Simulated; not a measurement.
# Cs2O2, a composed functional: a self-consistent calculation at fixed positions

Program: an electronic-structure code (development build), plane waves with its own PAW datasets. The cell matches entry 9008991 of the Crystallography Open Database, at 1.029 times its volume per atom.

## Input

Lengths are in Å, energies in eV and positions fractional. Keys for the starting density, mixing and convergence are left out.

```yaml
crystal:
  lattice:
    - [-2.18196242, 3.79495871, 3.24618658]
    - [2.18196242, -3.79495871, 3.24618658]
    - [2.18196242, 3.79495871, -3.24618658]
  atoms:
    - { symbol: Cs, position: [0.25, 0.0, 0.25] }
    - { symbol: Cs, position: [0.75, 0.0, 0.75] }
    - { symbol: O, position: [0.38, 0.38, 0.0] }
    - { symbol: O, position: [0.62, 0.62, 0.0] }
kpoints:
  mp_grid: { grid: [4, 5, 5], shift: [0.5, 0.0, 0.5] }
magnetization:
  spin_polarized: false
scf:
  occupations: { method: fermi_dirac }
  lower_state_search: "off"
hamiltonian:
  pseudopotentials: { kind: paw }
  xc: { exchange: { rpw86: 0.23, b88: 0.77 }, correlation: pbe }
basis:
  ecutwfc: 420
```

## Result

- Free energy: -12540.8453 eV per cell, -3135.2113 eV per atom (its zero depends on the PAW datasets)
- Energy extrapolated to zero smearing: -12540.8453 eV per cell
- Valence electrons: 30
- k-points at the start of the run: 50
- Spin: not polarised

Electrons near each atom are the smooth valence density's integral over a sphere (radii in Å: Cs 1.40, O 0.95). The spheres may overlap, only waves up to 11 Å⁻¹ are summed, and the values aren't ionic charges.

| Atom | Electrons |
|---|---|
| Cs 1 | 6.72 |
| Cs 2 | 6.72 |
| O 3 | 5.54 |
| O 4 | 5.54 |

Long-wave Fourier components of the smooth valence density, as its integral over the cell times exp(-iG·r), in electrons:

| h k l | d, Å | Re | Im |
|---|---|---|---|
| 0 1 -1 | 4.934 | -8.10 | 0.00 |
| 1 0 0 | 4.934 | -8.10 | 0.00 |
| 1 -1 1 | 3.795 | 1.26 | 0.00 |
| 0 0 1 | 3.783 | 10.2 | 0.00 |
| 1 -1 0 | 3.783 | 10.2 | 0.00 |
| 1 0 -1 | 3.622 | 1.15 | 0.00 |
| 0 1 0 | 3.622 | 1.15 | 0.00 |
| 1 1 -1 | 3.246 | 7.20 | 0.00 |
| 0 1 -2 | 2.620 | -10.0 | 0.00 |
| 1 0 1 | 2.620 | -10.0 | 0.00 |
| 1 -2 1 | 2.620 | -10.0 | 0.00 |
| 2 -1 0 | 2.620 | -10.0 | 0.00 |
| 0 2 -2 | 2.467 | -3.32 | 0.00 |
| 2 0 0 | 2.467 | -3.32 | 0.00 |

This state isn't known to be the ground state.
